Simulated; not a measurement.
# CrF6Ni, PBE +U: a self-consistent calculation at fixed positions

Program: an electronic-structure code (development build), plane waves with its own PAW datasets. The cell is a known structure type with other elements put in, then strained and with its atoms displaced. It was generated, and needn't be a real material.

## Input

Lengths are in Å, energies in eV and positions fractional. Keys for the starting density, mixing and convergence are left out.

```yaml
crystal:
  lattice:
    - [4.889774, 0.012083, 0.006994]
    - [-2.434422, 4.298052, 0.014712]
    - [-0.000957, -2.851299, 4.224239]
  atoms:
    - { symbol: Cr, position: [0.001199, 0.014791, 0.993562], spin: 3.0 }
    - { symbol: F, position: [0.228084, 0.856539, 0.717727] }
    - { symbol: F, position: [0.856322, 0.115719, 0.769727] }
    - { symbol: F, position: [0.647277, 0.53209, 0.782934] }
    - { symbol: F, position: [0.726953, 0.080938, 0.231688] }
    - { symbol: F, position: [0.129466, 0.867493, 0.247021] }
    - { symbol: F, position: [0.375767, 0.490435, 0.235198] }
    - { symbol: Ni, position: [0.507266, 0.990825, 0.509832], spin: -2.0 }
kpoints:
  mp_grid: { grid: [5, 5, 4], shift: [0.0, 0.5, 0.5] }
magnetization:
  spin_polarized: true
scf:
  occupations: { method: gaussian, width: 0.0219 }
hamiltonian:
  pseudopotentials: { kind: paw }
  xc: pbe
  hubbard:
    projectors: all-electron-ortho-atomic
    sites:
      - { species: Cr, l: d, u: 2.94, j: 0.96 }
      - { species: Ni, l: d, u: 6.89, j: 0.99 }
basis:
  ecutwfc: 420
```

## Result

- Free energy: -14065.2652 eV per cell, -1758.1582 eV per atom (its zero depends on the PAW datasets)
- Energy extrapolated to zero smearing: -14065.2652 eV per cell
- Valence electrons: 74
- k-points at the start of the run: 50
- Spin: collinear
- Total spin moment of the cell: about 0.0 μB

Electrons near each atom are the smooth valence density's integral over a sphere (radii in Å: Cr 1.40, F 0.96, Ni 1.38). The spheres may overlap, only waves up to 11 Å⁻¹ are summed, and the values aren't ionic charges. The spin moments are the program's own, from other spheres that don't overlap.

| Atom | Electrons | Spin moment, μB |
|---|---|---|
| Cr 1 | 15.02 | 1.44 |
| F 2 | 6.79 | -0.01 |
| F 3 | 6.84 | 0.01 |
| F 4 | 6.74 | -0.01 |
| F 5 | 6.77 | 0.01 |
| F 6 | 6.72 | -0.03 |
| F 7 | 6.76 | -0.01 |
| Ni 8 | 18.65 | -1.67 |

Long-wave Fourier components of the smooth valence density, as the integral over the cell of the density times exp(-iG·r), in electrons:

| h k l | d, Å | Re | Im |
|---|---|---|---|
| 0 0 1 | 4.236 | -2.09 | 1.07 |
| 0 1 -1 | 4.066 | -4.94 | -3.68 |
| 1 0 0 | 4.048 | -4.39 | 1.50 |
| 1 -1 0 | 4.027 | -3.91 | 2.79 |
| 0 1 0 | 3.578 | 29.8 | 2.98 |
| 1 0 -1 | 3.528 | 29.3 | 0.80 |
| 1 -1 1 | 3.526 | 30.3 | 0.07 |
| 1 0 1 | 2.555 | 14.6 | 3.00 |
| 0 1 -2 | 2.546 | 14.0 | 0.93 |
| 1 -1 -1 | 2.545 | 17.8 | 1.54 |
| 1 1 -1 | 2.480 | 6.70 | -0.72 |
| 1 -2 1 | 2.469 | 8.13 | -0.43 |
| 2 -1 0 | 2.445 | 4.91 | -2.09 |
| 0 1 1 | 2.197 | -5.50 | -2.05 |

This state isn't known to be the ground state.
